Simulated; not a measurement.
# Cr2Se2, a composed functional: a self-consistent calculation at fixed positions

Program: an electronic-structure code (development build), plane waves with its own PAW datasets. The cell matches entry 9008890 of the Crystallography Open Database, at 0.986 times its volume per atom.

## Input

Lengths are in Å, energies in eV and positions fractional. Keys for the starting density, mixing and convergence are left out.

```yaml
crystal:
  lattice:
    - [3.667136, 0.0, 0.0]
    - [-1.833568, 3.175835, 0.0]
    - [0.0, 0.0, 5.991447]
  atoms:
    - { symbol: Cr, position: [0.0, 0.0, 0.0], spin: 3.0 }
    - { symbol: Cr, position: [0.0, 0.0, 0.5], spin: -3.0 }
    - { symbol: Se, position: [0.33333, 0.66667, 0.25] }
    - { symbol: Se, position: [0.66666, 0.33333, 0.75] }
kpoints:
  mp_grid: { grid: [6, 6, 3], shift: [0, 0, 0] }
magnetization:
  spin_polarized: true
scf:
  occupations: { method: fermi_dirac }
hamiltonian:
  pseudopotentials: { kind: paw }
  xc:
    exchange: pbe
    correlation: pbe
    exx: { coeff: 0.473, omega: 0.198 }
basis:
  ecutwfc: 420
```

## Result

- Free energy: -17700.6043 eV per cell, -4425.1511 eV per atom (its zero depends on the PAW datasets)
- Energy extrapolated to zero smearing: -17700.6043 eV per cell
- Valence electrons: 60
- k-points at the start of the run: 17
- Spin: collinear
- Total spin moment of the cell: about 0.0 μB

Electrons near each atom are the smooth valence density's integral over a sphere (radii in Å: Cr 1.40, Se 1.40). The spheres may overlap, only waves up to 11 Å⁻¹ are summed, and the values aren't ionic charges. The spin moments are the program's own, from other spheres that don't overlap.

| Atom | Electrons | Spin moment, μB |
|---|---|---|
| Cr 1 | 13.19 | 3.52 |
| Cr 2 | 13.19 | -3.52 |
| Se 3 | 15.37 | 0.00 |
| Se 4 | 15.37 | 0.00 |

Long-wave Fourier components of the smooth valence density, as its integral over the cell times exp(-iG·r), in electrons:

| h k l | d, Å | Re | Im |
|---|---|---|---|
| 0 1 0 | 3.176 | 8.06 | 0.00 |
| 1 0 0 | 3.176 | 8.07 | 0.00 |
| 1 -1 0 | 3.176 | 8.06 | 0.00 |
| 0 0 2 | 2.996 | -3.18 | 0.00 |
| 0 1 1 | 2.806 | 18.1 | 0.00 |
| 0 1 -1 | 2.806 | -18.1 | 0.00 |
| 1 0 1 | 2.806 | -18.2 | 0.00 |
| 1 0 -1 | 2.806 | 18.2 | 0.00 |
| 1 -1 1 | 2.806 | 18.1 | 0.00 |
| 1 -1 -1 | 2.806 | -18.1 | 0.00 |
| 0 1 2 | 2.179 | 23.0 | 0.00 |
| 0 1 -2 | 2.179 | 23.0 | 0.00 |
| 1 0 2 | 2.179 | 23.1 | 0.00 |
| 1 0 -2 | 2.179 | 23.1 | 0.00 |

This state isn't known to be the ground state.
